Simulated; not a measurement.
# InSiTe3, r2SCAN with spin-orbit coupling: a self-consistent calculation at fixed positions

Program: an electronic-structure code (development build), plane waves with its own PAW datasets. The cell matches entry 1540884 of the Crystallography Open Database, at 1.038 times its volume per atom.

## Input

Lengths are in Å, energies in eV and positions fractional. Keys for the starting density, mixing and convergence are left out.

```yaml
crystal:
  lattice:
    - [3.565131, 6.174986, 0.0]
    - [-3.565131, 6.174986, 0.0]
    - [0.0, 0.0, 7.190009]
  atoms:
    - { symbol: In, position: [0.3333, 0.3334, 0.4999] }
    - { symbol: Si, position: [0.0, 0.0, 0.3382] }
    - { symbol: Te, position: [0.0, 0.6601, 0.23403] }
    - { symbol: Te, position: [0.3399, 0.0, 0.23403] }
    - { symbol: Te, position: [0.6601, 0.3399, 0.23403] }
kpoints:
  mp_grid: { grid: [3, 3, 3], shift: [0.0, 0.0, 0.0] }
magnetization:
  noncollinear: true
  spin_orbit: true
scf:
  occupations: { method: fermi_dirac }
hamiltonian:
  pseudopotentials: { kind: paw_fr }
  xc: r2scan
basis:
  ecutwfc: 500
```

## Result

- Free energy: -27189.9758 eV per cell, -5437.9952 eV per atom (its zero depends on the PAW datasets)
- Energy extrapolated to zero smearing: -27189.9119 eV per cell
- Valence electrons: 65
- k-points at the start of the run: 14
- Spin: spinor wavefunctions, with every site's spin moment under 0.01 μB

Electrons near each atom are the smooth valence density's integral over a sphere (radii in Å: In 1.40, Si 1.40, Te 1.40). The spheres may overlap, only waves up to 11 Å⁻¹ are summed, and the values aren't ionic charges.

| Atom | Electrons |
|---|---|
| In 1 | 11.29 |
| Si 2 | 3.13 |
| Te 3 | 14.04 |
| Te 4 | 14.04 |
| Te 5 | 14.04 |

Long-wave Fourier components of the smooth valence density, as the integral over the cell of the density times exp(-iG·r), in electrons:

| h k l | d, Å | Re | Im |
|---|---|---|---|
| 0 0 1 | 7.190 | -8.84 | -45.6 |
| 0 1 0 | 6.175 | -3.70 | -9.57 |
| 1 0 0 | 6.175 | -3.69 | -9.57 |
| 1 1 0 | 6.175 | -3.69 | 9.57 |
| 0 1 1 | 4.684 | 3.84 | 7.57 |
| 0 1 -1 | 4.684 | 3.81 | 9.69 |
| 1 0 1 | 4.684 | 3.84 | 7.58 |
| 1 0 -1 | 4.684 | 3.81 | 9.69 |
| 1 1 1 | 4.684 | 3.81 | -9.69 |
| 1 1 -1 | 4.684 | 3.84 | -7.58 |
| 0 0 2 | 3.595 | -23.8 | -4.92 |
| 1 -1 0 | 3.565 | -5.93 | -27.8 |
| 1 2 0 | 3.565 | -5.93 | -27.8 |
| 2 1 0 | 3.565 | -5.93 | 27.8 |

This state isn't known to be the ground state.
